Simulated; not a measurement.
# Ba2S6Ta2, r2SCAN: a self-consistent calculation at fixed positions

Program: an electronic-structure code (development build), plane waves with its own PAW datasets. The cell matches entry 4343774 of the Crystallography Open Database, at 1.017 times its volume per atom.

## Input

Lengths are in Å, energies in eV and positions fractional. Keys for the starting density, mixing and convergence are left out.

```yaml
crystal:
  lattice:
    - [6.884305, 0.0, 0.0]
    - [-3.442153, 5.961983, 0.0]
    - [0.0, 0.0, 5.776139]
  atoms:
    - { symbol: Ba, position: [0.3333, 0.6667, 0.75] }
    - { symbol: Ba, position: [0.6666, 0.3333, 0.25] }
    - { symbol: S, position: [0.1686, 0.3372, 0.25] }
    - { symbol: S, position: [0.8314, 0.1686, 0.75] }
    - { symbol: S, position: [0.6628, 0.8314, 0.25] }
    - { symbol: S, position: [0.8314, 0.6628, 0.75] }
    - { symbol: S, position: [0.1686, 0.8314, 0.25] }
    - { symbol: S, position: [0.3372, 0.1686, 0.75] }
    - { symbol: Ta, position: [0.0, 0.0, 0.0] }
    - { symbol: Ta, position: [0.0, 0.0, 0.5] }
kpoints:
  mp_grid: { grid: [3, 3, 3], shift: [0.0, 0.0, 0.0] }
magnetization:
  spin_polarized: false
scf:
  occupations: { method: gaussian, width: 0.0267 }
  lower_state_search: "off"
hamiltonian:
  pseudopotentials: { kind: paw }
  xc: r2scan
basis:
  ecutwfc: 500
```

## Result

- Free energy: -37270.0105 eV per cell, -3727.0010 eV per atom (its zero depends on the PAW datasets)
- Energy extrapolated to zero smearing: -37270.0103 eV per cell
- Valence electrons: 82
- k-points at the start of the run: 8
- Spin: not polarised

Electrons near each atom are the smooth valence density's integral over a sphere (radii in Å: Ba 1.40, S 1.32, Ta 1.40). The spheres may overlap, only waves up to 11 Å⁻¹ are summed, and the values aren't ionic charges.

| Atom | Electrons |
|---|---|
| Ba 1 | 7.28 |
| Ba 2 | 7.28 |
| S 3 | 5.48 |
| S 4 | 5.48 |
| S 5 | 5.48 |
| S 6 | 5.48 |
| S 7 | 5.48 |
| S 8 | 5.48 |
| Ta 9 | 11.30 |
| Ta 10 | 11.30 |

Long-wave Fourier components of the smooth valence density, as its integral over the cell times exp(-iG·r), in electrons:

| h k l | d, Å | Re | Im |
|---|---|---|---|
| 1 0 0 | 5.962 | 18.6 | 0.00 |
| 1 -1 0 | 5.962 | 18.6 | 0.00 |
| 0 1 0 | 5.962 | 18.6 | 0.00 |
| 1 0 1 | 4.149 | 2.09 | 0.00 |
| 1 0 -1 | 4.149 | -2.09 | 0.00 |
| 1 -1 1 | 4.149 | -2.09 | 0.00 |
| 1 -1 -1 | 4.149 | 2.09 | 0.00 |
| 0 1 1 | 4.149 | -2.09 | 0.00 |
| 0 1 -1 | 4.149 | 2.09 | 0.00 |
| 2 -1 0 | 3.442 | 16.9 | 0.01 |
| 1 1 0 | 3.442 | 16.9 | 0.00 |
| 1 -2 0 | 3.442 | 16.9 | 0.00 |
| 2 0 0 | 2.981 | 1.73 | 0.00 |
| 2 -2 0 | 2.981 | 1.73 | 0.00 |

This state isn't known to be the ground state.
